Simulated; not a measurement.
# Co6Al4B6, PBE: a self-consistent calculation at fixed positions

Program: an electronic-structure code (development build), plane waves with its own PAW datasets. The cell is a known structure type with other elements put in, then strained and with its atoms displaced. It was generated, and needn't be a real material.

## Input

Lengths are in Å, energies in eV and positions fractional. Keys for the starting density, mixing and convergence are left out.

```yaml
crystal:
  lattice:
    - [4.259802, -0.005153, -0.005539]
    - [-1.135888, 5.698572, -0.003802]
    - [-1.890352, -1.76349, 6.37356]
  atoms:
    - { symbol: Co, position: [0.063247, 0.25912, 0.418288] }
    - { symbol: Co, position: [0.981567, 0.675612, 0.581928] }
    - { symbol: Co, position: [0.135386, 0.331766, 0.061148] }
    - { symbol: Co, position: [0.872836, 0.703648, 0.956731] }
    - { symbol: Co, position: [0.404019, 0.017566, 0.243614] }
    - { symbol: Co, position: [0.723644, 0.993429, 0.792967] }
    - { symbol: Al, position: [0.067443, 0.659894, 0.301188] }
    - { symbol: Al, position: [0.94077, 0.378224, 0.711103] }
    - { symbol: Al, position: [0.409312, 0.674877, 0.012899] }
    - { symbol: Al, position: [0.618413, 0.352135, 0.991164] }
    - { symbol: B, position: [0.230002, 0.019211, 0.52781] }
    - { symbol: B, position: [0.710413, 0.938863, 0.450505] }
    - { symbol: B, position: [0.542401, 0.425853, 0.350577] }
    - { symbol: B, position: [0.414571, 0.561595, 0.613624] }
    - { symbol: B, position: [0.810222, 0.02914, 0.122661] }
    - { symbol: B, position: [0.110297, 0.969757, 0.845985] }
kpoints:
  mp_grid: { grid: [5, 4, 3], shift: [0.5, 0.0, 0.5] }
magnetization:
  spin_polarized: false
scf:
  occupations: { method: fermi_dirac, width: 0.0781 }
  lower_state_search: "off"
hamiltonian:
  pseudopotentials: { kind: paw }
  xc: pbe
basis:
  ecutwfc: 420
```

## Result

- Free energy: -33839.6682 eV per cell, -2114.9793 eV per atom (its zero depends on the PAW datasets)
- Energy extrapolated to zero smearing: -33839.6228 eV per cell
- Valence electrons: 132
- k-points at the start of the run: 31
- Spin: not polarised

Electrons near each atom are the smooth valence density's integral over a sphere (radii in Å: Co 1.39, Al 1.40, B 1.15). The spheres may overlap, only waves up to 11 Å⁻¹ are summed, and the values aren't ionic charges.

| Atom | Electrons |
|---|---|
| Co 1 | 17.67 |
| Co 2 | 17.75 |
| Co 3 | 17.72 |
| Co 4 | 17.86 |
| Co 5 | 17.50 |
| Co 6 | 17.69 |
| Al 7 | 3.07 |
| Al 8 | 2.97 |
| Al 9 | 3.30 |
| Al 10 | 3.20 |
| B 11 | 2.87 |
| B 12 | 2.87 |
| B 13 | 2.73 |
| B 14 | 2.76 |
| B 15 | 2.93 |
| B 16 | 3.44 |

Long-wave Fourier components of the smooth valence density, as its integral over the cell times exp(-iG·r), in electrons:

| h k l | d, Å | Re | Im |
|---|---|---|---|
| 0 0 1 | 6.370 | 5.35 | -2.64 |
| 0 1 0 | 5.489 | 11.4 | -0.44 |
| 0 1 -1 | 4.850 | 24.4 | 4.43 |
| 1 0 -1 | 3.990 | 23.5 | -2.47 |
| 1 0 0 | 3.946 | 31.3 | 1.76 |
| 1 -1 0 | 3.707 | 1.48 | 6.26 |
| 0 1 1 | 3.697 | -22.2 | 0.93 |
| 1 -1 -1 | 3.396 | 9.49 | -0.57 |
| 0 0 2 | 3.185 | 12.1 | 3.56 |
| 0 1 -2 | 3.145 | -39.2 | -9.70 |
| 1 1 -1 | 3.082 | 17.2 | -2.84 |
| 1 -1 1 | 3.041 | 7.73 | 7.89 |
| 1 0 -2 | 3.006 | 49.3 | -2.38 |
| 1 0 1 | 2.950 | -29.8 | 16.0 |

This state isn't known to be the ground state.
